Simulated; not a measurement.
# CsMnCl3, HSE06: a self-consistent calculation at fixed positions

Program: an electronic-structure code (development build), plane waves with its own PAW datasets. The cell is a known structure type with other elements put in, at an estimated volume. It was generated, and needn't be a real material.

## Input

Lengths are in Å, energies in eV and positions fractional. Keys for the starting density, mixing and convergence are left out.

```yaml
crystal:
  lattice:
    - [5.12241502, 0.0, 0.0]
    - [0.0, 5.12241502, 0.0]
    - [0.0, 0.0, 5.12241502]
  atoms:
    - { symbol: Cs, position: [0.0, 0.0, 0.0] }
    - { symbol: Mn, position: [0.5, 0.5, 0.5], spin: 4.5 }
    - { symbol: Cl, position: [0.0, 0.5, 0.5] }
    - { symbol: Cl, position: [0.5, 0.0, 0.5] }
    - { symbol: Cl, position: [0.5, 0.5, 0.0] }
kpoints:
  mp_grid: { grid: [4, 4, 4], shift: [0, 0, 0] }
magnetization:
  spin_polarized: true
scf:
  occupations: { method: fermi_dirac }
hamiltonian:
  pseudopotentials: { kind: paw }
  xc: hse06
basis:
  ecutwfc: 420
```

## Result

- Free energy: -12823.1874 eV per cell, -2564.6375 eV per atom (its zero depends on the PAW datasets)
- Energy extrapolated to zero smearing: -12823.1874 eV per cell
- Valence electrons: 45
- k-points at the start of the run: 10
- Spin: collinear
- Total spin moment of the cell: about 5.0 μB

Electrons near each atom are the smooth valence density's integral over a sphere (radii in Å: Cs 1.40, Mn 1.40, Cl 1.28). The spheres may overlap, only waves up to 11 Å⁻¹ are summed, and the values aren't ionic charges. The spin moments are the program's own, from other spheres that don't overlap.

| Atom | Electrons | Spin moment, μB |
|---|---|---|
| Cs 1 | 6.70 | 0.00 |
| Mn 2 | 13.74 | 4.54 |
| Cl 3 | 6.27 | 0.05 |
| Cl 4 | 6.27 | 0.05 |
| Cl 5 | 6.27 | 0.05 |

Long-wave Fourier components of the smooth valence density, as the integral over the cell of the density times exp(-iG·r), in electrons:

| h k l | d, Å | Re | Im |
|---|---|---|---|
| 0 0 1 | 5.122 | -12.4 | 0.00 |
| 0 1 0 | 5.122 | -12.4 | 0.00 |
| 1 0 0 | 5.122 | -12.4 | 0.00 |
| 0 1 1 | 3.622 | 10.9 | 0.00 |
| 0 1 -1 | 3.622 | 10.9 | 0.00 |
| 1 0 1 | 3.622 | 10.9 | 0.00 |
| 1 0 -1 | 3.622 | 10.9 | 0.00 |
| 1 1 0 | 3.622 | 10.9 | 0.00 |
| 1 -1 0 | 3.622 | 10.9 | 0.00 |
| 1 1 1 | 2.957 | 3.12 | 0.00 |
| 1 1 -1 | 2.957 | 3.12 | 0.00 |
| 1 -1 1 | 2.957 | 3.12 | 0.00 |
| 1 -1 -1 | 2.957 | 3.12 | 0.00 |
| 0 0 2 | 2.561 | 19.4 | 0.00 |

This state isn't known to be the ground state.
